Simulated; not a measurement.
# Ag5Ba2LaS6, a composed functional: a self-consistent calculation at fixed positions

Program: an electronic-structure code (development build), plane waves with its own PAW datasets. The cell is strained, with displaced atoms. It was generated, and needn't be a real material.

## Input

Lengths are in Å, energies in eV and positions fractional. Keys for the starting density, mixing and convergence are left out.

```yaml
crystal:
  lattice:
    - [0.031932, 4.178651, -0.089365]
    - [6.886937, -2.036815, -0.154242]
    - [1.252858, 0.243212, -10.83711]
  atoms:
    - { symbol: Ag, position: [0.071329, 0.050619, 0.737004] }
    - { symbol: Ag, position: [0.005975, 0.97497, 0.238838] }
    - { symbol: Ag, position: [0.059593, 0.0247, 0.000785] }
    - { symbol: Ba, position: [0.221746, 0.497025, 0.305759] }
    - { symbol: Ba, position: [0.729523, 0.516027, 0.707085] }
    - { symbol: La, position: [0.530877, 0.005995, 0.502884] }
    - { symbol: S, position: [0.134279, 0.280178, 0.901874] }
    - { symbol: S, position: [0.866974, 0.682953, 0.092789] }
    - { symbol: S, position: [0.13597, 0.253193, 0.555793] }
    - { symbol: S, position: [0.848556, 0.766602, 0.446769] }
    - { symbol: Ag, position: [0.429503, 0.703859, 0.955001] }
    - { symbol: Ag, position: [0.702207, 0.341316, 0.035293] }
    - { symbol: S, position: [0.410304, 0.853459, 0.741083] }
    - { symbol: S, position: [0.595813, 0.163065, 0.248542] }
kpoints:
  mp_grid: { grid: [5, 3, 2], shift: [0.0, 0.5, 0.5] }
magnetization:
  spin_polarized: false
scf:
  occupations: { method: cold, width: 0.0236 }
  lower_state_search: "off"
hamiltonian:
  pseudopotentials: { kind: paw }
  xc: { exchange: b88, correlation: pbe }
basis:
  ecutwfc: 420
```

## Result

- Free energy: -61709.9190 eV per cell, -4407.8514 eV per atom (its zero depends on the PAW datasets)
- Energy extrapolated to zero smearing: -61709.9190 eV per cell
- Valence electrons: 162
- k-points at the start of the run: 15
- Spin: not polarised

Electrons near each atom are the smooth valence density's integral over a sphere (radii in Å: Ag 1.40, Ba 1.40, La 1.40, S 1.32). The spheres may overlap, only waves up to 11 Å⁻¹ are summed, and the values aren't ionic charges.

| Atom | Electrons |
|---|---|
| Ag 1 | 18.41 |
| Ag 2 | 18.22 |
| Ag 3 | 18.66 |
| Ba 4 | 7.37 |
| Ba 5 | 7.37 |
| La 6 | 8.38 |
| S 7 | 5.99 |
| S 8 | 5.44 |
| S 9 | 5.56 |
| S 10 | 5.49 |
| Ag 11 | 18.09 |
| Ag 12 | 18.15 |
| S 13 | 5.58 |
| S 14 | 5.47 |

Long-wave Fourier components of the smooth valence density, as the integral over the cell of the density times exp(-iG·r), in electrons:

| h k l | d, Å | Re | Im |
|---|---|---|---|
| 0 0 1 | 10.789 | 36.5 | 1.61 |
| 0 1 0 | 6.834 | 32.8 | -3.74 |
| 0 1 1 | 6.187 | -4.06 | 0.10 |
| 0 1 -1 | 5.433 | -3.45 | -1.27 |
| 0 0 2 | 5.395 | 10.8 | -3.39 |
| 0 1 2 | 4.564 | -26.5 | -3.13 |
| 1 0 0 | 4.004 | 22.1 | -3.03 |
| 1 -1 0 | 3.983 | 29.5 | -3.70 |
| 0 1 -2 | 3.967 | -4.42 | 4.04 |
| 1 0 1 | 3.859 | 12.4 | -3.79 |
| 1 -1 -1 | 3.737 | 11.8 | -6.05 |
| 1 -1 1 | 3.735 | -0.36 | 0.80 |
| 1 0 -1 | 3.656 | -8.57 | 7.44 |
| 0 0 3 | 3.596 | 32.3 | 1.35 |

This state isn't known to be the ground state.
